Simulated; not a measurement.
# Ni2Ce2Cu2, r2SCAN: a self-consistent calculation at fixed positions

Program: an electronic-structure code (development build), plane waves with its own PAW datasets. The cell is a known structure type with other elements put in, at an estimated volume. It was generated, and needn't be a real material.

## Input

Lengths are in Å, energies in eV and positions fractional. Keys for the starting density, mixing and convergence are left out.

```yaml
crystal:
  lattice:
    - [2.11157737, 3.65735609, 0.0]
    - [-2.11157737, 3.65735609, 0.0]
    - [0.0, 0.0, 7.24746224]
  atoms:
    - { symbol: Ni, position: [0.3333, 0.3334, 0.25] }
    - { symbol: Ni, position: [0.6666, 0.6667, 0.75] }
    - { symbol: Ce, position: [0.0, 0.0, 0.0] }
    - { symbol: Ce, position: [0.0, 0.0, 0.5] }
    - { symbol: Cu, position: [0.3333, 0.3334, 0.75] }
    - { symbol: Cu, position: [0.6666, 0.6667, 0.25] }
kpoints:
  mp_grid: { grid: [5, 5, 3], shift: [0.0, 0.0, 0.5] }
magnetization:
  spin_polarized: false
scf:
  occupations: { method: fermi_dirac }
  lower_state_search: standard
hamiltonian:
  pseudopotentials: { kind: paw }
  xc: r2scan
basis:
  ecutwfc: 500
```

## Result

- Free energy: -38133.5317 eV per cell, -6355.5886 eV per atom (its zero depends on the PAW datasets)
- Energy extrapolated to zero smearing: -38133.3487 eV per cell
- Valence electrons: 98
- k-points at the start of the run: 18
- Spin: not polarised

Electrons near each atom are the smooth valence density's integral over a sphere (radii in Å: Ni 1.38, Ce 1.40, Cu 1.40). The spheres may overlap, only waves up to 11 Å⁻¹ are summed, and the values aren't ionic charges.

| Atom | Electrons |
|---|---|
| Ni 1 | 17.71 |
| Ni 2 | 17.71 |
| Ce 3 | 9.34 |
| Ce 4 | 9.34 |
| Cu 5 | 18.76 |
| Cu 6 | 18.76 |

Long-wave Fourier components of the smooth valence density, as its integral over the cell times exp(-iG·r), in electrons:

| h k l | d, Å | Re | Im |
|---|---|---|---|
| 0 1 0 | 3.657 | -18.5 | 0.01 |
| 1 0 0 | 3.657 | -18.5 | -0.01 |
| 1 1 0 | 3.657 | -18.5 | 0.00 |
| 0 0 2 | 3.624 | -49.2 | 0.00 |
| 0 1 1 | 3.265 | 1.62 | 0.00 |
| 0 1 -1 | 3.265 | -1.62 | 0.00 |
| 1 0 1 | 3.265 | 1.62 | 0.00 |
| 1 0 -1 | 3.265 | -1.62 | 0.00 |
| 1 1 1 | 3.265 | -1.62 | 0.00 |
| 1 1 -1 | 3.265 | 1.62 | 0.00 |
| 0 1 2 | 2.574 | 32.7 | -0.01 |
| 0 1 -2 | 2.574 | 32.7 | -0.01 |
| 1 0 2 | 2.574 | 32.7 | 0.01 |
| 1 0 -2 | 2.574 | 32.7 | 0.01 |

This state isn't known to be the ground state.
